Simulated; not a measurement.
# Lu2Ru4B4, a composed functional: a self-consistent calculation at fixed positions

Program: an electronic-structure code (development build), plane waves with its own PAW datasets. The cell is disordered. It was generated, and needn't be a real material.

## Input

Lengths are in Å, energies in eV and positions fractional. Keys for the starting density, mixing and convergence are left out.

```yaml
crystal:
  lattice:
    - [4.728435, 0.613538, -0.812329]
    - [-0.243569, 5.26768, -0.478103]
    - [-1.167432, -1.128519, 5.420731]
  atoms:
    - { symbol: Lu, position: [0.758197, 0.562244, 0.255851] }
    - { symbol: Lu, position: [0.833438, 0.12891, 0.504367] }
    - { symbol: Ru, position: [0.546675, 0.82746, 0.875068] }
    - { symbol: Ru, position: [0.269687, 0.905214, 0.319981] }
    - { symbol: Ru, position: [0.299198, 0.212699, 0.069594] }
    - { symbol: Ru, position: [0.022806, 0.790433, 0.814466] }
    - { symbol: B, position: [0.937219, 0.45335, 0.908683] }
    - { symbol: B, position: [0.520152, 0.491117, 0.5579] }
    - { symbol: B, position: [0.183565, 0.457992, 0.598729] }
    - { symbol: B, position: [0.528494, 0.315881, 0.811861] }
kpoints:
  mp_grid: { grid: [4, 4, 4], shift: [0.5, 0.5, 0.5] }
magnetization:
  spin_polarized: false
scf:
  occupations: { method: gaussian, width: 0.1533 }
  lower_state_search: "off"
hamiltonian:
  pseudopotentials: { kind: paw }
  xc: { exchange: { slater: 0.53, b88: 0.47 }, correlation: pbe }
basis:
  ecutwfc: 420
```

## Result

- Free energy: -52940.8912 eV per cell, -5294.0891 eV per atom (its zero depends on the PAW datasets)
- Energy extrapolated to zero smearing: -52940.8423 eV per cell
- Valence electrons: 126
- k-points at the start of the run: 32
- Spin: not polarised

Electrons near each atom are the smooth valence density's integral over a sphere (radii in Å: Lu 1.40, Ru 1.40, B 1.15). The spheres may overlap, only waves up to 11 Å⁻¹ are summed, and the values aren't ionic charges.

| Atom | Electrons |
|---|---|
| Lu 1 | 23.46 |
| Lu 2 | 23.48 |
| Ru 3 | 15.48 |
| Ru 4 | 15.15 |
| Ru 5 | 15.50 |
| Ru 6 | 15.74 |
| B 7 | 3.00 |
| B 8 | 3.03 |
| B 9 | 3.07 |
| B 10 | 2.86 |

Long-wave Fourier components of the smooth valence density, as its integral over the cell times exp(-iG·r), in electrons:

| h k l | d, Å | Re | Im |
|---|---|---|---|
| 0 1 0 | 5.090 | 11.0 | 8.21 |
| 0 0 1 | 5.037 | -2.57 | -11.5 |
| 1 0 0 | 4.458 | 5.13 | 15.5 |
| 1 0 -1 | 4.222 | -17.6 | -23.9 |
| 0 1 -1 | 4.160 | -1.42 | 0.34 |
| 1 1 -1 | 3.639 | -4.45 | -9.12 |
| 1 -1 0 | 3.373 | 2.20 | -13.7 |
| 1 1 0 | 3.334 | 1.18 | -17.2 |
| 0 1 1 | 3.190 | -13.1 | 22.3 |
| 1 -1 -1 | 2.963 | 34.3 | -11.8 |
| 1 0 1 | 2.847 | -8.02 | -13.3 |
| 1 1 -2 | 2.674 | 3.10 | 13.2 |
| 1 -1 1 | 2.666 | -9.98 | -18.4 |
| 1 0 -2 | 2.666 | 3.88 | -0.35 |

This state isn't known to be the ground state.
